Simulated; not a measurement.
# Ru2B4, PBEsol: a self-consistent calculation at fixed positions

Program: an electronic-structure code (development build), plane waves with its own PAW datasets. The cell is a known structure type with other elements put in, at an estimated volume. It was generated, and needn't be a real material.

## Input

Lengths are in Å, energies in eV and positions fractional. Keys for the starting density, mixing and convergence are left out.

```yaml
crystal:
  lattice:
    - [4.740856, 0.0, 0.0]
    - [0.0, 2.906861, 0.0]
    - [0.0, 0.0, 4.145718]
  atoms:
    - { symbol: Ru, position: [0.25, 0.25, 0.1535] }
    - { symbol: Ru, position: [0.75, 0.75, 0.8465] }
    - { symbol: B, position: [0.058, 0.25, 0.632] }
    - { symbol: B, position: [0.442, 0.25, 0.632] }
    - { symbol: B, position: [0.558, 0.75, 0.368] }
    - { symbol: B, position: [0.942, 0.75, 0.368] }
kpoints:
  mp_grid: { grid: [4, 6, 4], shift: [0.5, 0.0, 0.5] }
magnetization:
  spin_polarized: false
scf:
  occupations: { method: fermi_dirac }
  lower_state_search: "off"
hamiltonian:
  pseudopotentials: { kind: paw }
  xc: pbesol
basis:
  ecutwfc: 420
```

## Result

- Free energy: -12245.3430 eV per cell, -2040.8905 eV per atom (its zero depends on the PAW datasets)
- Energy extrapolated to zero smearing: -12245.3168 eV per cell
- Valence electrons: 44
- k-points at the start of the run: 16
- Spin: not polarised

Electrons near each atom are the smooth valence density's integral over a sphere (radii in Å: Ru 1.40, B 1.15). The spheres may overlap, only waves up to 11 Å⁻¹ are summed, and the values aren't ionic charges.

| Atom | Electrons |
|---|---|
| Ru 1 | 15.55 |
| Ru 2 | 15.55 |
| B 3 | 3.17 |
| B 4 | 3.17 |
| B 5 | 3.17 |
| B 6 | 3.17 |

Long-wave Fourier components of the smooth valence density, as its integral over the cell times exp(-iG·r), in electrons:

| h k l | d, Å | Re | Im |
|---|---|---|---|
| 0 0 1 | 4.146 | 8.41 | 0.00 |
| 1 0 1 | 3.121 | -14.9 | 0.00 |
| 1 0 -1 | 3.121 | 14.9 | 0.00 |
| 1 1 0 | 2.478 | -17.0 | 0.00 |
| 1 -1 0 | 2.478 | 17.0 | 0.00 |
| 0 1 1 | 2.380 | -9.77 | 0.00 |
| 0 1 -1 | 2.380 | 9.77 | 0.00 |
| 2 0 0 | 2.370 | -12.3 | 0.00 |
| 1 1 1 | 2.127 | -6.52 | 0.00 |
| 1 1 -1 | 2.127 | -6.52 | 0.00 |
| 1 -1 1 | 2.127 | 6.52 | 0.00 |
| 1 -1 -1 | 2.127 | 6.52 | 0.00 |
| 0 0 2 | 2.073 | -4.68 | 0.00 |
| 2 0 1 | 2.058 | -7.87 | 0.00 |

This state isn't known to be the ground state.
